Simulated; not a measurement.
# S2, PBE: a self-consistent calculation at fixed positions

Program: an electronic-structure code (development build), plane waves with its own PAW datasets. The cell is a known structure type with other elements put in, at an estimated volume. It was generated, and needn't be a real material.

## Input

Lengths are in Å, energies in eV and positions fractional. Keys for the starting density, mixing and convergence are left out.

```yaml
crystal:
  lattice:
    - [1.877153, 3.251319, 0.0]
    - [-1.877153, 3.251319, 0.0]
    - [0.0, -2.167546, 3.475407]
  atoms:
    - { symbol: S, position: [0.22764, 0.22764, 0.68292] }
    - { symbol: S, position: [0.77236, 0.77236, 0.31708] }
kpoints:
  mp_grid: { grid: [6, 6, 5], shift: [0.5, 0.5, 0.5] }
magnetization:
  spin_polarized: false
scf:
  occupations: { method: fermi_dirac }
  lower_state_search: "off"
hamiltonian:
  pseudopotentials: { kind: paw }
  xc: pbe
basis:
  ecutwfc: 420
```

## Result

- Free energy: -1802.2966 eV per cell, -901.1483 eV per atom (its zero depends on the PAW datasets)
- Energy extrapolated to zero smearing: -1802.2634 eV per cell
- Valence electrons: 12
- k-points at the start of the run: 54
- Spin: not polarised

Electrons near each atom are the smooth valence density's integral over a sphere (radii in Å: S 1.32). The spheres may overlap, only waves up to 11 Å⁻¹ are summed, and the values aren't ionic charges.

| Atom | Electrons |
|---|---|
| S 1 | 4.96 |
| S 2 | 4.96 |

Long-wave Fourier components of the smooth valence density, as its integral over the cell times exp(-iG·r), in electrons:

| h k l | d, Å | Re | Im |
|---|---|---|---|
| 0 0 1 | 3.475 | -2.49 | 0.00 |
| 0 1 0 | 3.104 | 0.73 | 0.00 |
| 1 0 0 | 3.104 | 0.73 | 0.00 |
| 1 1 -1 | 3.104 | 0.73 | 0.00 |
| 0 1 -1 | 2.759 | -4.10 | 0.00 |
| 1 0 -1 | 2.759 | -4.10 | 0.00 |
| 1 1 0 | 2.759 | -4.11 | 0.00 |
| 1 1 -2 | 2.034 | 1.40 | 0.00 |
| 0 1 1 | 2.034 | 1.40 | 0.00 |
| 1 0 1 | 2.034 | 1.40 | 0.00 |
| 1 2 -1 | 1.877 | 1.16 | 0.00 |
| 1 -1 0 | 1.877 | 1.15 | 0.00 |
| 2 1 -1 | 1.877 | 1.16 | 0.00 |
| 0 1 -2 | 1.755 | 0.48 | 0.00 |

This state isn't known to be the ground state.
